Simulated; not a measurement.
# SC3N3Eu2, revPBE: a self-consistent calculation at fixed positions

Program: an electronic-structure code (development build), plane waves with its own PAW datasets. The system is an isolated atom, molecule or cluster in a periodic box.

## Input

Lengths are in Å, energies in eV and positions fractional. Keys for the starting density, mixing and convergence are left out.

```yaml
crystal:
  lattice:
    - [17.655706, 0.0, 0.0]
    - [0.0, 16.944168, 0.0]
    - [0.0, 0.0, 14.897134]
  atoms:
    - { symbol: S, position: [0.498482755, 0.518772509, 0.520830021] }
    - { symbol: C, position: [0.509148258, 0.601481112, 0.467950359] }
    - { symbol: "N", position: [0.514639144, 0.654155689, 0.414928918] }
    - { symbol: Eu, position: [0.651760935, 0.455886511, 0.559137615], spin: 7 }
    - { symbol: Eu, position: [0.329981083, 0.477883343, 0.516928411], spin: 7 }
    - { symbol: "N", position: [0.669143455, 0.601751483, 0.608914786] }
    - { symbol: C, position: [0.670018917, 0.656161999, 0.562235652] }
    - { symbol: "N", position: [0.601879748, 0.352605083, 0.441139162] }
    - { symbol: C, position: [0.556139377, 0.343838001, 0.391085214] }
kpoints:
  mp_grid: { grid: [1, 1, 1], shift: [0.0, 0.0, 0.0] }
magnetization:
  spin_polarized: true
scf:
  occupations: { method: fermi_dirac, width: 0.0347 }
hamiltonian:
  pseudopotentials: { kind: paw }
  xc: revpbe
basis:
  ecutwfc: 420
```

## Result

- Free energy: -20360.7390 eV per cell, -2262.3043 eV per atom (its zero depends on the PAW datasets)
- Energy extrapolated to zero smearing: -20360.7390 eV per cell
- Valence electrons: 67
- k-points at the start of the run: 1
- Spin: collinear
- Total spin moment of the cell: about 15.0 μB

Electrons near each atom are the smooth valence density's integral over a sphere (radii in Å: S 1.32, C 1.06, N 1.02, Eu 1.40). The spheres may overlap, only waves up to 11 Å⁻¹ are summed, and the values aren't ionic charges. The spin moments are the program's own, from other spheres that don't overlap.

| Atom | Electrons | Spin moment, μB |
|---|---|---|
| S 1 | 5.75 | 0.00 |
| C 2 | 4.82 | 0.00 |
| N 3 | 5.14 | 0.00 |
| Eu 4 | 14.74 | 6.80 |
| Eu 5 | 14.70 | 7.04 |
| N 6 | 5.36 | -0.01 |
| C 7 | 4.50 | 0.00 |
| N 8 | 5.47 | -0.01 |
| C 9 | 4.70 | 0.00 |

Long-wave Fourier components of the smooth valence density, as its integral over the cell times exp(-iG·r), in electrons:

| h k l | d, Å | Re | Im |
|---|---|---|---|
| 1 0 0 | 17.656 | -44.7 | 12.2 |
| 0 1 0 | 16.944 | -54.9 | -0.26 |
| 0 0 1 | 14.897 | -60.5 | 5.05 |
| 1 1 0 | 12.225 | 34.5 | -7.27 |
| 1 -1 0 | 12.225 | 36.7 | -6.76 |
| 1 0 1 | 11.386 | 35.2 | -9.12 |
| 1 0 -1 | 11.386 | 45.1 | -9.51 |
| 0 1 1 | 11.188 | 47.5 | -6.12 |
| 0 1 -1 | 11.188 | 52.8 | 7.13 |
| 1 1 1 | 9.450 | -25.8 | 4.01 |
| 1 1 -1 | 9.450 | -37.5 | 6.36 |
| 1 -1 1 | 9.450 | -30.0 | 9.81 |
| 1 -1 -1 | 9.450 | -36.4 | -0.51 |
| 2 0 0 | 8.828 | 0.85 | -17.5 |

This state isn't known to be the ground state.
